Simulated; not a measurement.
# S8Tb4K2Cu2, LDA: a self-consistent calculation at fixed positions

Program: an electronic-structure code (development build), plane waves with its own PAW datasets. The cell matches entry 1533262 of the Crystallography Open Database, at 0.974 times its volume per atom.

## Input

Lengths are in Å, energies in eV and positions fractional. Keys for the starting density, mixing and convergence are left out.

```yaml
crystal:
  lattice:
    - [3.933798, 0.0, 0.0]
    - [1.966899, -6.654463, 0.0]
    - [0.0, 0.0, -13.592368]
  atoms:
    - { symbol: S, position: [0.43253, 0.13494, 0.75] }
    - { symbol: S, position: [0.56747, 0.86506, 0.25] }
    - { symbol: Tb, position: [0.36587, 0.26826, 0.93709] }
    - { symbol: Tb, position: [0.63413, 0.73174, 0.43709] }
    - { symbol: Tb, position: [0.63413, 0.73174, 0.06291] }
    - { symbol: Tb, position: [0.36587, 0.26826, 0.56291] }
    - { symbol: K, position: [0.1095, 0.781, 0.75] }
    - { symbol: K, position: [0.8905, 0.219, 0.25] }
    - { symbol: Cu, position: [0.83765, 0.3247, 0.75] }
    - { symbol: Cu, position: [0.16235, 0.6753, 0.25] }
    - { symbol: S, position: [0.26412, 0.47176, 0.38886] }
    - { symbol: S, position: [0.73588, 0.52824, 0.88886] }
    - { symbol: S, position: [0.73588, 0.52824, 0.61114] }
    - { symbol: S, position: [0.26412, 0.47176, 0.11114] }
    - { symbol: S, position: [0.0, 0.0, 0.0] }
    - { symbol: S, position: [0.0, 0.0, 0.5] }
kpoints:
  mp_grid: { grid: [5, 3, 2], shift: [0.5, 0.5, 0.0] }
magnetization:
  spin_polarized: false
scf:
  occupations: { method: fermi_dirac }
  lower_state_search: "off"
hamiltonian:
  pseudopotentials: { kind: paw }
  xc: lda
basis:
  ecutwfc: 420
```

## Result

- Free energy: -62002.6398 eV per cell, -3875.1650 eV per atom (its zero depends on the PAW datasets)
- Energy extrapolated to zero smearing: -62001.0471 eV per cell
- Valence electrons: 180
- k-points at the start of the run: 16
- Spin: not polarised

Electrons near each atom are the smooth valence density's integral over a sphere (radii in Å: S 1.32, Tb 1.40, K 1.40, Cu 1.40). The spheres may overlap, only waves up to 11 Å⁻¹ are summed, and the values aren't ionic charges.

| Atom | Electrons |
|---|---|
| S 1 | 5.42 |
| S 2 | 5.42 |
| Tb 3 | 16.92 |
| Tb 4 | 16.92 |
| Tb 5 | 16.92 |
| Tb 6 | 16.92 |
| K 7 | 7.86 |
| K 8 | 7.86 |
| Cu 9 | 18.75 |
| Cu 10 | 18.75 |
| S 11 | 5.40 |
| S 12 | 5.40 |
| S 13 | 5.40 |
| S 14 | 5.40 |
| S 15 | 5.31 |
| S 16 | 5.31 |

Long-wave Fourier components of the smooth valence density, as its integral over the cell times exp(-iG·r), in electrons:

| h k l | d, Å | Re | Im |
|---|---|---|---|
| 0 0 2 | 6.796 | -0.31 | 0.00 |
| 0 1 0 | 6.654 | -23.9 | 0.00 |
| 0 1 1 | 5.977 | 46.7 | 0.00 |
| 0 1 -1 | 5.977 | -46.7 | 0.00 |
| 0 1 2 | 4.755 | 7.71 | 0.00 |
| 0 1 -2 | 4.755 | 7.71 | 0.00 |
| 1 0 0 | 3.772 | -10.6 | 0.00 |
| 1 1 0 | 3.772 | -10.6 | 0.00 |
| 0 1 3 | 3.745 | 25.5 | 0.00 |
| 0 1 -3 | 3.745 | -25.5 | 0.00 |
| 1 0 1 | 3.635 | -10.1 | 0.00 |
| 1 0 -1 | 3.635 | 10.1 | 0.00 |
| 1 1 1 | 3.635 | 10.1 | 0.00 |
| 1 1 -1 | 3.635 | -10.1 | 0.00 |

This state isn't known to be the ground state.
